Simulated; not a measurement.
# Sr2F2Rh2P2, PBE: a self-consistent calculation at fixed positions

Program: an electronic-structure code (development build), plane waves with its own PAW datasets. The cell is a known structure type with other elements put in, then strained and with its atoms displaced. It was generated, and needn't be a real material.

## Input

Lengths are in Å, energies in eV and positions fractional. Keys for the starting density, mixing and convergence are left out.

```yaml
crystal:
  lattice:
    - [3.939492, -0.02906, 0.111381]
    - [-0.02906, 4.032831, -0.176086]
    - [0.24896, -0.393592, 9.084441]
  atoms:
    - { symbol: Sr, position: [0.251719, 0.260575, 0.341853] }
    - { symbol: Sr, position: [0.744501, 0.769941, 0.656035] }
    - { symbol: F, position: [0.250133, 0.753953, 0.500411] }
    - { symbol: F, position: [0.730394, 0.258939, 0.503349] }
    - { symbol: Rh, position: [0.246532, 0.750274, 0.992649], spin: 1, spin_axis: [1.0, 0.0, 0.0] }
    - { symbol: Rh, position: [0.755482, 0.260526, 0.022178], spin: 1, spin_axis: [-0.5, 0.86602, 0.0] }
    - { symbol: P, position: [0.760758, 0.726058, 0.164526] }
    - { symbol: P, position: [0.245159, 0.243451, 0.841214] }
kpoints:
  mp_grid: { grid: [5, 5, 2], shift: [0.0, 0.0, 0.5] }
magnetization:
  noncollinear: true
  spin_orbit: false
scf:
  occupations: { method: gaussian, width: 0.0356 }
hamiltonian:
  pseudopotentials: { kind: paw }
  xc: pbe
basis:
  ecutwfc: 420
```

## Result

- Free energy: -23032.4017 eV per cell, -2879.0502 eV per atom (its zero depends on the PAW datasets)
- Energy extrapolated to zero smearing: -23032.3992 eV per cell
- Valence electrons: 78
- k-points at the start of the run: 25
- Spin: spinor wavefunctions, with every site's spin moment under 0.01 μB

Electrons near each atom are the smooth valence density's integral over a sphere (radii in Å: Sr 1.40, F 0.96, Rh 1.40, P 1.39). The spheres may overlap, only waves up to 11 Å⁻¹ are summed, and the values aren't ionic charges.

| Atom | Electrons |
|---|---|
| Sr 1 | 8.08 |
| Sr 2 | 8.09 |
| F 3 | 6.74 |
| F 4 | 6.74 |
| Rh 5 | 16.32 |
| Rh 6 | 16.40 |
| P 7 | 4.84 |
| P 8 | 4.63 |

Long-wave Fourier components of the smooth valence density, as its integral over the cell times exp(-iG·r), in electrons:

| h k l | d, Å | Re | Im |
|---|---|---|---|
| 0 0 1 | 9.048 | 13.2 | -1.48 |
| 0 0 2 | 4.524 | 31.3 | -2.78 |
| 0 1 0 | 4.021 | -0.96 | -0.04 |
| 1 0 0 | 3.935 | -0.06 | -0.06 |
| 0 1 -1 | 3.798 | 6.54 | -1.51 |
| 1 0 1 | 3.683 | -1.31 | -0.47 |
| 0 1 1 | 3.562 | -8.23 | 1.40 |
| 1 0 -1 | 3.538 | 4.69 | 0.05 |
| 0 1 -2 | 3.143 | -8.98 | 0.77 |
| 1 0 2 | 3.053 | 16.1 | -0.42 |
| 0 0 3 | 3.016 | 14.9 | -2.12 |
| 1 0 -2 | 2.892 | -15.1 | -0.40 |
| 0 1 2 | 2.885 | 5.98 | 0.12 |
| 1 -1 0 | 2.828 | -19.3 | -1.10 |

This state isn't known to be the ground state.
